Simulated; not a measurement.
# KC, r2SCAN: a self-consistent calculation at fixed positions

Program: an electronic-structure code (development build), plane waves with its own PAW datasets. The cell is a known structure type with other elements put in, at an estimated volume. It was generated, and needn't be a real material.

## Input

Lengths are in Å, energies in eV and positions fractional. Keys for the starting density, mixing and convergence are left out.

```yaml
crystal:
  lattice:
    - [1.821287, 3.154558, 0.0]
    - [-1.821287, 3.154558, 0.0]
    - [0.0, 0.0, 3.557047]
  atoms:
    - { symbol: K, position: [0.0, 0.0, 0.0] }
    - { symbol: C, position: [0.66667, 0.66663, 0.5] }
kpoints:
  mp_grid: { grid: [6, 6, 5], shift: [0.0, 0.0, 0.5] }
magnetization:
  spin_polarized: false
scf:
  occupations: { method: fermi_dirac }
  lower_state_search: "off"
hamiltonian:
  pseudopotentials: { kind: paw }
  xc: r2scan
basis:
  ecutwfc: 500
```

## Result

- Free energy: -1788.4226 eV per cell, -894.2113 eV per atom (its zero depends on the PAW datasets)
- Energy extrapolated to zero smearing: -1788.3851 eV per cell
- Valence electrons: 13
- k-points at the start of the run: 39
- Spin: not polarised

Electrons near each atom are the smooth valence density's integral over a sphere (radii in Å: K 1.40, C 1.06). The spheres may overlap, only waves up to 11 Å⁻¹ are summed, and the values aren't ionic charges.

| Atom | Electrons |
|---|---|
| K 1 | 7.97 |
| C 2 | 3.12 |

Long-wave Fourier components of the smooth valence density, as its integral over the cell times exp(-iG·r), in electrons:

| h k l | d, Å | Re | Im |
|---|---|---|---|
| 0 0 1 | 3.557 | 3.12 | 0.00 |
| 0 1 0 | 3.155 | 4.07 | 2.07 |
| 1 0 0 | 3.155 | 4.08 | 2.07 |
| 1 1 0 | 3.155 | 4.08 | -2.07 |
| 0 1 1 | 2.360 | 4.63 | -1.26 |
| 0 1 -1 | 2.360 | 4.63 | -1.26 |
| 1 0 1 | 2.360 | 4.63 | -1.26 |
| 1 0 -1 | 2.360 | 4.63 | -1.26 |
| 1 1 1 | 2.360 | 4.63 | 1.26 |
| 1 1 -1 | 2.360 | 4.63 | 1.26 |
| 1 -1 0 | 1.821 | 3.28 | 0.00 |
| 1 2 0 | 1.821 | 3.28 | 0.00 |
| 2 1 0 | 1.821 | 3.28 | 0.00 |
| 0 0 2 | 1.778 | 2.97 | 0.00 |

This state isn't known to be the ground state.
